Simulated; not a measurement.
# Sc10Sn6, r2SCAN: a self-consistent calculation at fixed positions

Program: an electronic-structure code (development build), plane waves with its own PAW datasets. The cell is a slab in vacuum. It was generated, and needn't be a real material.

## Input

Lengths are in Å, energies in eV and positions fractional. Keys for the starting density, mixing and convergence are left out.

```yaml
crystal:
  lattice:
    - [10.46594, 0.0, 0.0]
    - [-3.360557, -7.723977, 0.0]
    - [0.0, 0.0, 21.41185346]
  atoms:
    - { symbol: Sc, position: [0.396653, 0.816292, 0.60302362] }
    - { symbol: Sc, position: [0.729809, 0.108654, 0.53717462] }
    - { symbol: Sc, position: [0.104506, 0.173078, 0.47094907] }
    - { symbol: Sc, position: [0.880984, 0.862992, 0.60225654] }
    - { symbol: Sc, position: [0.939022, 0.711068, 0.43562043] }
    - { symbol: Sc, position: [0.564535, 0.65298, 0.4996392] }
    - { symbol: Sc, position: [0.203177, 0.585584, 0.43531667] }
    - { symbol: Sc, position: [0.662362, 0.348777, 0.41746863] }
    - { symbol: Sc, position: [0.461879, 0.255904, 0.51198187] }
    - { symbol: Sc, position: [0.009859, 0.488555, 0.5521048] }
    - { symbol: Sn, position: [0.164632, 0.899154, 0.51709741] }
    - { symbol: Sn, position: [0.720325, 0.453961, 0.5373251] }
    - { symbol: Sn, position: [0.26826, 0.437981, 0.55963778] }
    - { symbol: Sn, position: [0.49164, 0.925551, 0.44948887] }
    - { symbol: Sn, position: [0.935188, 0.322091, 0.42653788] }
    - { symbol: Sn, position: [0.383427, 0.38415, 0.39697638] }
kpoints:
  mp_grid: { grid: [2, 3, 1], shift: [0.0, 0.5, 0.0] }
magnetization:
  spin_polarized: false
scf:
  occupations: { method: fermi_dirac }
  lower_state_search: "off"
hamiltonian:
  pseudopotentials: { kind: paw }
  xc: r2scan
efield:
  axis: 3
  dipole_correction: true
basis:
  ecutwfc: 500
```

## Result

- Free energy: -57632.6996 eV per cell, -3602.0437 eV per atom (its zero depends on the PAW datasets)
- Energy extrapolated to zero smearing: -57632.3627 eV per cell
- Valence electrons: 194
- k-points at the start of the run: 4
- Spin: not polarised

Electrons near each atom are the smooth valence density's integral over a sphere (radii in Å: Sc 1.40, Sn 1.40). The spheres may overlap, only waves up to 11 Å⁻¹ are summed, and the values aren't ionic charges.

| Atom | Electrons |
|---|---|
| Sc 1 | 9.20 |
| Sc 2 | 9.30 |
| Sc 3 | 9.44 |
| Sc 4 | 9.17 |
| Sc 5 | 9.32 |
| Sc 6 | 9.36 |
| Sc 7 | 9.38 |
| Sc 8 | 9.47 |
| Sc 9 | 9.55 |
| Sc 10 | 9.38 |
| Sn 11 | 12.32 |
| Sn 12 | 12.56 |
| Sn 13 | 12.34 |
| Sn 14 | 12.24 |
| Sn 15 | 12.43 |
| Sn 16 | 12.25 |

Long-wave Fourier components of the smooth valence density, as the integral over the cell of the density times exp(-iG·r), in electrons:

| h k l | d, Å | Re | Im |
|---|---|---|---|
| 0 0 1 | 21.412 | -176 | -5.21 |
| 0 0 2 | 10.706 | 131 | 8.62 |
| 1 0 0 | 9.597 | -4.16 | -7.37 |
| 1 0 1 | 8.758 | 1.47 | 8.71 |
| 1 0 -1 | 8.758 | 5.13 | 3.93 |
| 0 1 0 | 7.724 | -27.5 | -9.99 |
| 1 -1 0 | 7.702 | -10.3 | -0.93 |
| 0 1 1 | 7.266 | 10.7 | 19.1 |
| 0 1 -1 | 7.266 | 37.9 | 0.25 |
| 1 -1 1 | 7.248 | 7.60 | 2.91 |
| 1 -1 -1 | 7.248 | 13.0 | 1.37 |
| 1 0 2 | 7.146 | 1.23 | -6.81 |
| 1 0 -2 | 7.146 | -4.23 | -0.64 |
| 0 0 3 | 7.137 | -72.8 | -8.98 |

This state isn't known to be the ground state.
